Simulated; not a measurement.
# V8Pd16, r2SCAN +U: a self-consistent calculation at fixed positions

Program: an electronic-structure code (development build), plane waves with its own PAW datasets. The cell is a crystal's, with a point defect. It was generated, and needn't be a real material.

## Input

Lengths are in Å, energies in eV and positions fractional. Keys for the starting density, mixing and convergence are left out.

```yaml
crystal:
  lattice:
    - [-0.010843, 0.005719, 7.420897]
    - [6.769923, -4.081785, -1.868306]
    - [4.062417, 4.089785, 1.852407]
  atoms:
    - { symbol: V, position: [0.003758, 0.008229, 0.003555] }
    - { symbol: Pd, position: [0.029881, 0.271204, 0.236789] }
    - { symbol: V, position: [0.023446, 0.507497, 0.516012] }
    - { symbol: V, position: [0.964653, 0.722238, 0.804858] }
    - { symbol: V, position: [0.513271, 0.497907, 0.481747] }
    - { symbol: V, position: [0.500597, 0.715841, 0.729722] }
    - { symbol: V, position: [0.49055, 0.977901, 0.035313] }
    - { symbol: V, position: [0.500143, 0.252675, 0.249744] }
    - { symbol: Pd, position: [0.359948, 0.487749, 0.200641] }
    - { symbol: Pd, position: [0.327935, 0.73679, 0.423919] }
    - { symbol: Pd, position: [0.343553, 0.986789, 0.69314] }
    - { symbol: Pd, position: [0.31453, 0.24181, 0.893622] }
    - { symbol: Pd, position: [0.848217, 0.006952, 0.673172] }
    - { symbol: Pd, position: [0.827061, 0.235924, 0.914649] }
    - { symbol: Pd, position: [0.80338, 0.492747, 0.175315] }
    - { symbol: Pd, position: [0.811163, 0.758741, 0.414886] }
    - { symbol: Pd, position: [0.17419, 0.239561, 0.600004] }
    - { symbol: V, position: [0.168089, 0.504642, 0.839925] }
    - { symbol: Pd, position: [0.190031, 0.767148, 0.10425] }
    - { symbol: Pd, position: [0.207093, 0.995658, 0.286519] }
    - { symbol: Pd, position: [0.662086, 0.731836, 0.080112] }
    - { symbol: Pd, position: [0.710175, 0.022684, 0.29939] }
    - { symbol: Pd, position: [0.639863, 0.254043, 0.578156] }
    - { symbol: Pd, position: [0.668772, 0.504217, 0.829074] }
kpoints:
  mp_grid: { grid: [3, 3, 3], shift: [0.0, 0.0, 0.0] }
magnetization:
  spin_polarized: false
scf:
  occupations: { method: fermi_dirac }
  lower_state_search: "off"
hamiltonian:
  pseudopotentials: { kind: paw }
  xc: r2scan
  hubbard:
    projectors: all-electron-ortho-atomic
    sites:
      - { species: Pd, l: d, u: 4.16, j: 0.9 }
      - { species: V, l: d, u: 2.12, j: 0.75 }
basis:
  ecutwfc: 500
```

## Result

- Free energy: -135079.5125 eV per cell, -5628.3130 eV per atom (its zero depends on the PAW datasets)
- Energy extrapolated to zero smearing: -135079.1814 eV per cell
- Valence electrons: 392
- k-points at the start of the run: 14
- Spin: not polarised

Electrons near each atom are the smooth valence density's integral over a sphere (radii in Å: V 1.40, Pd 1.40). The spheres may overlap, only waves up to 11 Å⁻¹ are summed, and the values aren't ionic charges.

| Atom | Electrons |
|---|---|
| V 1 | 12.39 |
| Pd 2 | 17.61 |
| V 3 | 12.20 |
| V 4 | 12.37 |
| V 5 | 12.76 |
| V 6 | 12.39 |
| V 7 | 12.54 |
| V 8 | 12.41 |
| Pd 9 | 17.91 |
| Pd 10 | 17.86 |
| Pd 11 | 17.64 |
| Pd 12 | 17.91 |
| Pd 13 | 17.58 |
| Pd 14 | 17.73 |
| Pd 15 | 17.85 |
| Pd 16 | 17.72 |
| Pd 17 | 17.85 |
| V 18 | 12.33 |
| Pd 19 | 17.92 |
| Pd 20 | 17.89 |
| Pd 21 | 17.93 |
| Pd 22 | 17.75 |
| Pd 23 | 17.70 |
| Pd 24 | 17.83 |

Eigenvalues of the Hubbard occupation matrices (for one spin):

- V 1 3d: 0.27 0.30 0.42 0.44 0.51
- Pd 2 4d: 0.94 0.94 0.96 0.96 0.96
- V 3 3d: 0.26 0.29 0.37 0.50 0.52
- V 4 3d: 0.27 0.29 0.38 0.48 0.52
- V 5 3d: 0.26 0.35 0.42 0.47 0.50
- V 6 3d: 0.24 0.31 0.38 0.47 0.56
- V 7 3d: 0.26 0.33 0.42 0.47 0.47
- V 8 3d: 0.26 0.33 0.41 0.45 0.50
- Pd 9 4d: 0.92 0.93 0.94 0.95 0.96
- Pd 10 4d: 0.92 0.93 0.94 0.95 0.95
- Pd 11 4d: 0.94 0.95 0.95 0.95 0.96
- Pd 12 4d: 0.93 0.94 0.94 0.95 0.97
- Pd 13 4d: 0.93 0.95 0.95 0.96 0.97
- Pd 14 4d: 0.93 0.94 0.95 0.96 0.97
- Pd 15 4d: 0.92 0.93 0.93 0.96 0.96
- Pd 16 4d: 0.92 0.94 0.95 0.96 0.96
- Pd 17 4d: 0.93 0.94 0.95 0.95 0.97
- V 18 3d: 0.26 0.31 0.36 0.49 0.54
- Pd 19 4d: 0.92 0.94 0.94 0.95 0.96
- Pd 20 4d: 0.91 0.93 0.94 0.95 0.96
- Pd 21 4d: 0.93 0.93 0.95 0.95 0.96
- Pd 22 4d: 0.92 0.94 0.95 0.96 0.96
- Pd 23 4d: 0.93 0.94 0.95 0.96 0.97
- Pd 24 4d: 0.92 0.94 0.94 0.95 0.95

Long-wave Fourier components of the smooth valence density, as the integral over the cell of the density times exp(-iG·r), in electrons:

| h k l | d, Å | Re | Im |
|---|---|---|---|
| 0 1 0 | 7.676 | -0.15 | -6.34 |
| 1 0 0 | 6.753 | -8.45 | 1.59 |
| 1 -1 0 | 6.026 | 13.6 | -1.23 |
| 0 0 1 | 5.600 | 5.70 | -13.4 |
| 1 0 1 | 5.336 | 3.98 | 5.37 |
| 0 1 1 | 5.143 | 12.6 | 2.40 |
| 1 1 0 | 4.460 | 6.52 | -16.0 |
| 1 -1 1 | 4.394 | 6.27 | -2.95 |
| 1 1 1 | 4.369 | -1.48 | -21.6 |
| 0 1 -1 | 4.085 | -14.3 | -0.23 |
| 1 -1 -1 | 3.861 | -4.28 | -9.93 |
| 1 -2 0 | 3.861 | -13.6 | 6.91 |
| 0 2 0 | 3.838 | -6.35 | -8.34 |
| 1 0 -1 | 3.714 | 9.67 | 1.13 |

This state isn't known to be the ground state.
